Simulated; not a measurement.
# Os2Fe2S4, r2SCAN +U: a self-consistent calculation at fixed positions

Program: an electronic-structure code (development build), plane waves with its own PAW datasets. The cell is a known structure type with other elements put in, at an estimated volume. It was generated, and needn't be a real material.

## Input

Lengths are in Å, energies in eV and positions fractional. Keys for the starting density, mixing and convergence are left out.

```yaml
crystal:
  lattice:
    - [0.0, 5.01381862, 0.0]
    - [5.50389202, -2.50690931, 0.0]
    - [2.58541496, 2.50690931, -5.74876774]
  atoms:
    - { symbol: Os, position: [0.034, 0.709, 0.641] }
    - { symbol: Os, position: [0.966, 0.291, 0.359] }
    - { symbol: Fe, position: [0.254, 0.0, 0.0] }
    - { symbol: Fe, position: [0.746, 0.0, 0.0] }
    - { symbol: S, position: [0.259, 0.219, 0.701] }
    - { symbol: S, position: [0.741, 0.781, 0.299] }
    - { symbol: S, position: [0.416, 0.74, 0.908] }
    - { symbol: S, position: [0.584, 0.26, 0.092] }
kpoints:
  mp_grid: { grid: [5, 4, 3], shift: [0.0, 0.0, 0.5] }
magnetization:
  spin_polarized: true
scf:
  occupations: { method: fermi_dirac, width: 0.1018 }
hamiltonian:
  pseudopotentials: { kind: paw }
  xc: r2scan
  hubbard:
    projectors: all-electron-ortho-atomic
    sites: [{ species: Fe, l: d, u_eff: 3.15 }]
basis:
  ecutwfc: 500
```

## Result

- Free energy: -35378.0277 eV per cell, -4422.2535 eV per atom (its zero depends on the PAW datasets)
- Energy extrapolated to zero smearing: -35377.9573 eV per cell
- Valence electrons: 88
- k-points at the start of the run: 31
- Spin: collinear
- Total spin moment of the cell: about -0.7 μB

Electrons near each atom are the smooth valence density's integral over a sphere (radii in Å: Os 1.40, Fe 1.40, S 1.32). The spheres may overlap, only waves up to 11 Å⁻¹ are summed, and the values aren't ionic charges. The spin moments are the program's own, from other spheres that don't overlap.

| Atom | Electrons | Spin moment, μB |
|---|---|---|
| Os 1 | 14.02 | -2.96 |
| Os 2 | 14.02 | -2.96 |
| Fe 3 | 16.32 | 2.90 |
| Fe 4 | 16.32 | 2.90 |
| S 5 | 5.42 | -0.08 |
| S 6 | 5.42 | -0.08 |
| S 7 | 5.51 | -0.07 |
| S 8 | 5.51 | -0.07 |

Long-wave Fourier components of the smooth valence density, as its integral over the cell times exp(-iG·r), in electrons:

| h k l | d, Å | Re | Im |
|---|---|---|---|
| 0 0 1 | 5.749 | 16.9 | 0.00 |
| 0 1 0 | 5.020 | 22.4 | 0.00 |
| 0 1 1 | 4.908 | 15.3 | 0.00 |
| 1 0 1 | 4.465 | -7.28 | 0.00 |
| 1 -1 0 | 4.465 | -7.28 | 0.00 |
| 1 0 0 | 3.941 | 14.4 | 0.00 |
| 1 -1 1 | 3.941 | 14.4 | 0.00 |
| 1 -1 -1 | 3.220 | -10.8 | 0.00 |
| 1 0 2 | 3.220 | -10.8 | 0.00 |
| 0 1 -1 | 3.188 | 38.0 | 0.00 |
| 0 1 2 | 3.103 | 32.5 | 0.00 |
| 1 1 1 | 2.945 | -6.84 | 0.00 |
| 1 -2 0 | 2.945 | -6.84 | 0.00 |
| 0 0 2 | 2.874 | 16.8 | 0.00 |

This state isn't known to be the ground state.
